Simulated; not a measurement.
# RuYBa2O6, PBE +U: a self-consistent calculation at fixed positions

Program: an electronic-structure code (development build), plane waves with its own PAW datasets. The cell is a known structure type with other elements put in, at an estimated volume. It was generated, and needn't be a real material.

## Input

Lengths are in Å, energies in eV and positions fractional. Keys for the starting density, mixing and convergence are left out.

```yaml
crystal:
  lattice:
    - [0.0, 4.2151795, 4.2151795]
    - [4.2151795, 0.0, 4.2151795]
    - [4.2151795, 4.2151795, 0.0]
  atoms:
    - { symbol: Ru, position: [0.0, 0.0, 0.0], spin: 3.0 }
    - { symbol: "Y", position: [0.5, 0.5, 0.5] }
    - { symbol: Ba, position: [0.25, 0.25, 0.25] }
    - { symbol: Ba, position: [0.75, 0.75, 0.75] }
    - { symbol: O, position: [0.76452017, 0.23547983, 0.23547983] }
    - { symbol: O, position: [0.23547983, 0.76452017, 0.76452017] }
    - { symbol: O, position: [0.23547983, 0.76452017, 0.23547983] }
    - { symbol: O, position: [0.76452017, 0.23547983, 0.76452017] }
    - { symbol: O, position: [0.23547983, 0.23547983, 0.76452017] }
    - { symbol: O, position: [0.76452017, 0.76452017, 0.23547983] }
kpoints:
  mp_grid: { grid: [4, 4, 4], shift: [0.0, 0.0, 0.0] }
magnetization:
  spin_polarized: true
scf:
  occupations: { method: gaussian, width: 0.0452 }
hamiltonian:
  pseudopotentials: { kind: paw }
  xc: pbe
  hubbard:
    projectors: all-electron-ortho-atomic
    sites: [{ species: Ru, l: d, u_eff: 2.94 }]
basis:
  ecutwfc: 420
```

## Result

- Free energy: -25038.2225 eV per cell, -2503.8222 eV per atom (its zero depends on the PAW datasets)
- Energy extrapolated to zero smearing: -25038.2225 eV per cell
- Valence electrons: 83
- k-points at the start of the run: 8
- Spin: collinear
- Total spin moment of the cell: about 3.0 μB

Electrons near each atom are the smooth valence density's integral over a sphere (radii in Å: Ru 1.40, Y 1.40, Ba 1.40, O 0.95). The spheres may overlap, only waves up to 11 Å⁻¹ are summed, and the values aren't ionic charges. The spin moments are the program's own, from other spheres that don't overlap.

| Atom | Electrons | Spin moment, μB |
|---|---|---|
| Ru 1 | 15.59 | 1.60 |
| Y 2 | 9.17 | 0.00 |
| Ba 3 | 7.36 | 0.01 |
| Ba 4 | 7.36 | 0.01 |
| O 5 | 5.67 | 0.11 |
| O 6 | 5.67 | 0.11 |
| O 7 | 5.67 | 0.11 |
| O 8 | 5.67 | 0.11 |
| O 9 | 5.67 | 0.11 |
| O 10 | 5.67 | 0.11 |

Eigenvalues of the Hubbard occupation matrices (spin up; spin down):

- Ru 1 4d: 0.52 0.52 0.99 0.99 0.99; 0.37 0.37 0.37 0.46 0.46

Long-wave Fourier components of the smooth valence density, as its integral over the cell times exp(-iG·r), in electrons:

| h k l | d, Å | Re | Im |
|---|---|---|---|
| 0 0 1 | 4.867 | 7.78 | 0.00 |
| 0 1 0 | 4.867 | 7.78 | 0.00 |
| 1 0 0 | 4.867 | 7.78 | 0.00 |
| 1 1 1 | 4.867 | 7.78 | 0.00 |
| 0 1 1 | 4.215 | 18.7 | 0.00 |
| 1 0 1 | 4.215 | 18.7 | 0.00 |
| 1 1 0 | 4.215 | 18.7 | 0.00 |
| 0 1 -1 | 2.981 | 12.6 | 0.00 |
| 1 0 -1 | 2.981 | 12.6 | 0.00 |
| 1 1 2 | 2.981 | 12.6 | 0.00 |
| 1 2 1 | 2.981 | 12.6 | 0.00 |
| 1 -1 0 | 2.981 | 12.6 | 0.00 |
| 2 1 1 | 2.981 | 12.6 | 0.00 |
| 0 1 2 | 2.542 | 2.94 | 0.00 |

This state isn't known to be the ground state.
